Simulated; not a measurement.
# BaTiSi2O6, LDA: a self-consistent calculation at fixed positions

Program: an electronic-structure code (development build), plane waves with its own PAW datasets. The cell is a known structure type with other elements put in, at an estimated volume. It was generated, and needn't be a real material.

## Input

Lengths are in Å, energies in eV and positions fractional. Keys for the starting density, mixing and convergence are left out.

```yaml
crystal:
  lattice:
    - [2.648713, 4.587705, 0.0]
    - [-2.648713, 4.587705, 0.0]
    - [-2.648713, 1.529232, 5.76272]
  atoms:
    - { symbol: Ba, position: [0.0, 0.0, 0.0] }
    - { symbol: Ti, position: [0.5, 0.0, 0.5] }
    - { symbol: Si, position: [0.7658, 0.4684, 0.2974] }
    - { symbol: Si, position: [0.2342, 0.5316, 0.7026] }
    - { symbol: O, position: [0.0767, 0.2869, 0.2905] }
    - { symbol: O, position: [0.6364, 0.7862, 0.2905] }
    - { symbol: O, position: [0.5774, 0.3459, 0.2905] }
    - { symbol: O, position: [0.9233, 0.7131, 0.7095] }
    - { symbol: O, position: [0.3636, 0.2138, 0.7095] }
    - { symbol: O, position: [0.4226, 0.6541, 0.7095] }
kpoints:
  mp_grid: { grid: [4, 5, 3], shift: [0.0, 0.5, 0.5] }
magnetization:
  spin_polarized: false
scf:
  occupations: { method: methfessel_paxton, width: 0.0516 }
  lower_state_search: "off"
hamiltonian:
  pseudopotentials: { kind: paw }
  xc: lda
basis:
  ecutwfc: 420
```

## Result

- Free energy: -12784.8094 eV per cell, -1278.4809 eV per atom (its zero depends on the PAW datasets)
- Energy extrapolated to zero smearing: -12784.8099 eV per cell
- Valence electrons: 66
- k-points at the start of the run: 31
- Spin: not polarised

Electrons near each atom are the smooth valence density's integral over a sphere (radii in Å: Ba 1.40, Ti 1.40, Si 1.40, O 0.95). The spheres may overlap, only waves up to 11 Å⁻¹ are summed, and the values aren't ionic charges.

| Atom | Electrons |
|---|---|
| Ba 1 | 7.30 |
| Ti 2 | 11.51 |
| Si 3 | 9.05 |
| Si 4 | 9.05 |
| O 5 | 5.94 |
| O 6 | 5.94 |
| O 7 | 5.94 |
| O 8 | 5.94 |
| O 9 | 5.94 |
| O 10 | 5.94 |

Long-wave Fourier components of the smooth valence density, as its integral over the cell times exp(-iG·r), in electrons:

| h k l | d, Å | Re | Im |
|---|---|---|---|
| 0 0 1 | 5.763 | -13.1 | 0.00 |
| 1 0 0 | 4.434 | -9.98 | 0.00 |
| 1 1 0 | 4.434 | -9.98 | 0.00 |
| 0 1 1 | 4.434 | -9.98 | 0.00 |
| 1 0 -1 | 4.052 | 4.51 | 0.00 |
| 1 1 1 | 4.052 | 4.51 | 0.00 |
| 0 1 0 | 4.052 | 4.50 | 0.00 |
| 1 0 1 | 3.146 | 21.7 | 0.00 |
| 0 1 2 | 3.146 | 21.7 | 0.00 |
| 1 1 -1 | 3.146 | 21.7 | 0.00 |
| 0 0 2 | 2.881 | -14.6 | 0.00 |
| 1 0 -2 | 2.761 | 4.97 | 0.00 |
| 1 1 2 | 2.761 | 4.97 | 0.00 |
| 0 1 -1 | 2.761 | 4.98 | 0.00 |

This state isn't known to be the ground state.
